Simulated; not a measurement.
# CoPt2Cr, BLYP +U: a self-consistent calculation at fixed positions

Program: an electronic-structure code (development build), plane waves with its own PAW datasets. The cell is strained, with displaced atoms. It was generated, and needn't be a real material.

## Input

Lengths are in Å, energies in eV and positions fractional. Keys for the starting density, mixing and convergence are left out.

```yaml
crystal:
  lattice:
    - [3.743159, 0.032206, -0.054634]
    - [0.032206, 3.737253, 0.020574]
    - [-0.05359, 0.020181, 3.64929]
  atoms:
    - { symbol: Co, position: [0.435019, 0.568061, 0.008928] }
    - { symbol: Pt, position: [0.987261, 0.402481, 0.512243] }
    - { symbol: Pt, position: [0.528589, 0.981384, 0.517061] }
    - { symbol: Cr, position: [0.970701, 0.040388, 0.029824] }
kpoints:
  mp_grid: { grid: [5, 5, 5], shift: [0.0, 0.5, 0.0] }
magnetization:
  spin_polarized: false
scf:
  occupations: { method: gaussian, width: 0.1151 }
  lower_state_search: "off"
hamiltonian:
  pseudopotentials: { kind: paw }
  xc: blyp
  hubbard:
    projectors: all-electron-ortho-atomic
    sites: [{ species: Pt, l: d, u_eff: 6.12 }]
basis:
  ecutwfc: 420
```

## Result

- Free energy: -33609.2183 eV per cell, -8402.3046 eV per atom (its zero depends on the PAW datasets)
- Energy extrapolated to zero smearing: -33609.1945 eV per cell
- Valence electrons: 67
- k-points at the start of the run: 63
- Spin: not polarised

Electrons near each atom are the smooth valence density's integral over a sphere (radii in Å: Co 1.39, Pt 1.40, Cr 1.40). The spheres may overlap, only waves up to 11 Å⁻¹ are summed, and the values aren't ionic charges.

| Atom | Electrons |
|---|---|
| Co 1 | 17.02 |
| Pt 2 | 17.76 |
| Pt 3 | 17.70 |
| Cr 4 | 14.09 |

Eigenvalues of the Hubbard occupation matrices (for one spin):

- Pt 2 5d: 0.88 0.89 0.90 0.93 0.96
- Pt 3 5d: 0.90 0.90 0.92 0.93 0.96

Long-wave Fourier components of the smooth valence density, as its integral over the cell times exp(-iG·r), in electrons:

| h k l | d, Å | Re | Im |
|---|---|---|---|
| 1 0 0 | 3.741 | -2.15 | -0.23 |
| 0 1 0 | 3.737 | -0.07 | -2.83 |
| 0 0 1 | 3.648 | -1.34 | -0.39 |
| 1 1 0 | 2.667 | 3.24 | -6.45 |
| 1 0 -1 | 2.651 | -2.42 | -4.39 |
| 0 1 1 | 2.625 | -4.01 | 6.61 |
| 1 -1 0 | 2.621 | -1.78 | 20.0 |
| 0 1 -1 | 2.595 | -4.34 | 7.58 |
| 1 0 1 | 2.574 | -2.83 | -6.72 |
| 1 1 -1 | 2.166 | 29.9 | 6.65 |
| 1 -1 -1 | 2.158 | 25.8 | 7.56 |
| 1 1 1 | 2.140 | 29.9 | 0.38 |
| 1 -1 1 | 2.100 | 25.9 | 2.03 |
| 2 0 0 | 1.871 | 22.7 | 7.68 |

This state isn't known to be the ground state.
